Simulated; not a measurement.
# NdZn5SrSnHGa, PBE: a self-consistent calculation at fixed positions

Program: an electronic-structure code (development build), plane waves with its own PAW datasets. The cell is a stack of two films. It was generated, and needn't be a real material.

## Input

Lengths are in Å, energies in eV and positions fractional. Keys for the starting density, mixing and convergence are left out.

```yaml
crystal:
  lattice:
    - [4.287175, 0.021468, 0.006586]
    - [0.026067, 5.221201, -0.026645]
    - [0.014057, -0.046838, 9.13106]
  atoms:
    - { symbol: Nd, position: [0.741485, 0.433945, 0.082607] }
    - { symbol: Zn, position: [0.242469, 0.187558, 0.324705] }
    - { symbol: Zn, position: [0.226545, 0.930473, 0.084702] }
    - { symbol: Zn, position: [0.242671, 0.664295, 0.320595] }
    - { symbol: Zn, position: [0.723932, 0.935675, 0.261481] }
    - { symbol: Zn, position: [0.749883, 0.413116, 0.426463] }
    - { symbol: Sr, position: [0.240894, 0.39635, 0.897211] }
    - { symbol: Sn, position: [0.250213, 0.844997, 0.613075] }
    - { symbol: H, position: [0.766354, 0.316255, 0.77944] }
    - { symbol: Ga, position: [0.736236, 0.963218, 0.75946] }
kpoints:
  mp_grid: { grid: [4, 4, 2], shift: [0.0, 0.0, 0.5] }
magnetization:
  spin_polarized: false
scf:
  occupations: { method: fermi_dirac }
  lower_state_search: "off"
hamiltonian:
  pseudopotentials: { kind: paw }
  xc: pbe
basis:
  ecutwfc: 420
```

## Result

- Free energy: -37290.5830 eV per cell, -3729.0583 eV per atom (its zero depends on the PAW datasets)
- Energy extrapolated to zero smearing: -37290.2835 eV per cell
- Valence electrons: 112
- k-points at the start of the run: 16
- Spin: not polarised

Electrons near each atom are the smooth valence density's integral over a sphere (radii in Å: Nd 1.40, Zn 1.40, Sr 1.40, Sn 1.40, H 0.66, Ga 1.40). The spheres may overlap, only waves up to 11 Å⁻¹ are summed, and the values aren't ionic charges.

| Atom | Electrons |
|---|---|
| Nd 1 | 11.71 |
| Zn 2 | 11.41 |
| Zn 3 | 11.31 |
| Zn 4 | 11.43 |
| Zn 5 | 11.37 |
| Zn 6 | 11.10 |
| Sr 7 | 8.31 |
| Sn 8 | 12.29 |
| H 9 | 0.63 |
| Ga 10 | 12.00 |

Long-wave Fourier components of the smooth valence density, as its integral over the cell times exp(-iG·r), in electrons:

| h k l | d, Å | Re | Im |
|---|---|---|---|
| 0 0 1 | 9.131 | -2.05 | -22.0 |
| 0 1 0 | 5.221 | 10.4 | 4.95 |
| 0 0 2 | 4.565 | -14.5 | 5.66 |
| 0 1 -1 | 4.552 | 3.11 | -11.4 |
| 0 1 1 | 4.512 | -4.26 | 1.71 |
| 1 0 0 | 4.287 | -0.20 | -6.18 |
| 1 0 1 | 3.885 | -4.21 | 1.63 |
| 1 0 -1 | 3.876 | 5.80 | 2.28 |
| 0 1 -2 | 3.454 | -36.3 | 7.68 |
| 0 1 2 | 3.419 | -5.86 | -22.4 |
| 1 1 0 | 3.330 | 9.01 | -5.27 |
| 1 -1 0 | 3.297 | -10.8 | -4.52 |
| 1 1 -1 | 3.132 | 4.95 | 1.59 |
| 1 0 2 | 3.130 | 0.97 | -6.02 |

This state isn't known to be the ground state.
